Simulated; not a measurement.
# Bi2K6, PBE0: a self-consistent calculation at fixed positions

Program: an electronic-structure code (development build), plane waves with its own PAW datasets. The cell matches entry 1010295 of the Crystallography Open Database, at 0.984 times its volume per atom.

## Input

Lengths are in Å, energies in eV and positions fractional. Keys for the starting density, mixing and convergence are left out.

```yaml
crystal:
  lattice:
    - [3.072731, 5.32212, 0.0]
    - [-3.072731, 5.32212, 0.0]
    - [0.0, 0.0, 10.875417]
  atoms:
    - { symbol: Bi, position: [0.3333, 0.3334, 0.25] }
    - { symbol: Bi, position: [0.6666, 0.6667, 0.75] }
    - { symbol: K, position: [0.0, 0.0, 0.25] }
    - { symbol: K, position: [0.0, 0.0, 0.75] }
    - { symbol: K, position: [0.3333, 0.3334, 0.583] }
    - { symbol: K, position: [0.6666, 0.6667, 0.083] }
    - { symbol: K, position: [0.3333, 0.3334, 0.917] }
    - { symbol: K, position: [0.6667, 0.6667, 0.417] }
kpoints:
  mp_grid: { grid: [2, 2, 1], shift: [0, 0, 0] }
magnetization:
  spin_polarized: false
scf:
  occupations: { method: gaussian, width: 0.0358 }
hamiltonian:
  pseudopotentials: { kind: paw }
  xc: pbe0
basis:
  ecutwfc: 420
```

## Result

The hybrid ran on the mesh above. Its free energy and density were then corrected to a 4×4×2 mesh, by adding the change that a PBE run showed between the two meshes.

- Free energy: -34031.2661 eV per cell, -4253.9083 eV per atom (its zero depends on the PAW datasets)
- Valence electrons: 84
- k-points at the start of the run: 4
- Spin: not polarised

Electrons near each atom are the smooth valence density's integral over a sphere (radii in Å: Bi 1.40, K 1.40). The spheres may overlap, only waves up to 11 Å⁻¹ are summed, and the values aren't ionic charges.

| Atom | Electrons |
|---|---|
| Bi 1 | 12.89 |
| Bi 2 | 12.89 |
| K 3 | 7.84 |
| K 4 | 7.84 |
| K 5 | 7.82 |
| K 6 | 7.82 |
| K 7 | 7.82 |
| K 8 | 7.82 |

Long-wave Fourier components of the smooth valence density, as its integral over the cell times exp(-iG·r), in electrons:

| h k l | d, Å | Re | Im |
|---|---|---|---|
| 0 0 2 | 5.438 | -24.9 | 0.00 |
| 0 1 0 | 5.322 | -12.4 | 0.01 |
| 1 0 0 | 5.322 | -12.4 | -0.01 |
| 1 1 0 | 5.322 | -12.4 | 0.00 |
| 0 1 1 | 4.780 | -8.44 | 0.00 |
| 0 1 -1 | 4.780 | 8.44 | 0.00 |
| 1 0 1 | 4.780 | -8.44 | -0.01 |
| 1 0 -1 | 4.780 | 8.45 | 0.00 |
| 1 1 1 | 4.780 | 8.45 | 0.00 |
| 1 1 -1 | 4.780 | -8.44 | 0.00 |
| 0 1 2 | 3.804 | -8.31 | 0.00 |
| 0 1 -2 | 3.804 | -8.31 | 0.00 |
| 1 0 2 | 3.804 | -8.31 | 0.00 |
| 1 0 -2 | 3.804 | -8.30 | 0.00 |

This state isn't known to be the ground state.
